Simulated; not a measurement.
# Rb2Cl6Mn, r2SCAN: a self-consistent calculation at fixed positions

Program: an electronic-structure code (development build), plane waves with its own PAW datasets. The cell is strained, with displaced atoms. It was generated, and needn't be a real material.

## Input

Lengths are in Å, energies in eV and positions fractional. Keys for the starting density, mixing and convergence are left out.

```yaml
crystal:
  lattice:
    - [0.025159, 4.745786, 4.88616]
    - [4.784522, -0.015175, 4.926494]
    - [4.779455, 4.781053, -0.010108]
  atoms:
    - { symbol: Rb, position: [0.25296, 0.241859, 0.250432] }
    - { symbol: Rb, position: [0.749764, 0.750482, 0.747319] }
    - { symbol: Cl, position: [0.771235, 0.230084, 0.229047] }
    - { symbol: Cl, position: [0.237242, 0.764187, 0.222313] }
    - { symbol: Cl, position: [0.233522, 0.782856, 0.764431] }
    - { symbol: Cl, position: [0.783293, 0.210753, 0.766949] }
    - { symbol: Cl, position: [0.221583, 0.235519, 0.763053] }
    - { symbol: Cl, position: [0.767994, 0.761573, 0.22912] }
    - { symbol: Mn, position: [0.009662, 0.997097, 0.00399] }
kpoints:
  mp_grid: { grid: [3, 3, 3], shift: [0.0, 0.5, 0.0] }
magnetization:
  spin_polarized: false
scf:
  occupations: { method: gaussian, width: 0.0568 }
  lower_state_search: "off"
hamiltonian:
  pseudopotentials: { kind: paw }
  xc: r2scan
basis:
  ecutwfc: 500
```

## Result

- Free energy: -16973.6898 eV per cell, -1885.9655 eV per atom (its zero depends on the PAW datasets)
- Energy extrapolated to zero smearing: -16973.6673 eV per cell
- Valence electrons: 75
- k-points at the start of the run: 14
- Spin: not polarised

Electrons near each atom are the smooth valence density's integral over a sphere (radii in Å: Rb 1.40, Cl 1.28, Mn 1.40). The spheres may overlap, only waves up to 11 Å⁻¹ are summed, and the values aren't ionic charges.

| Atom | Electrons |
|---|---|
| Rb 1 | 7.46 |
| Rb 2 | 7.46 |
| Cl 3 | 6.27 |
| Cl 4 | 6.29 |
| Cl 5 | 6.29 |
| Cl 6 | 6.27 |
| Cl 7 | 6.27 |
| Cl 8 | 6.23 |
| Mn 9 | 15.22 |

Long-wave Fourier components of the smooth valence density, as the integral over the cell of the density times exp(-iG·r), in electrons:

| h k l | d, Å | Re | Im |
|---|---|---|---|
| 0 1 0 | 5.583 | 18.2 | 0.33 |
| 0 0 1 | 5.576 | 17.1 | -0.19 |
| 1 1 1 | 5.561 | 17.5 | -0.71 |
| 1 0 0 | 5.522 | 17.6 | -0.80 |
| 1 1 0 | 4.911 | 10.9 | -1.64 |
| 1 0 1 | 4.771 | 11.0 | -0.08 |
| 0 1 1 | 4.769 | 11.0 | 1.28 |
| 0 1 -1 | 3.440 | 12.9 | -0.09 |
| 1 2 1 | 3.432 | 12.9 | 0.92 |
| 1 0 -1 | 3.411 | 12.8 | -1.13 |
| 2 1 1 | 3.404 | 12.8 | -2.35 |
| 1 1 2 | 3.380 | 12.8 | -0.53 |
| 1 -1 0 | 3.366 | 13.0 | -0.09 |
| 1 2 0 | 2.958 | 10.5 | -0.40 |

This state isn't known to be the ground state. Spin polarisation was switched off, and a magnetic state may lie much lower.
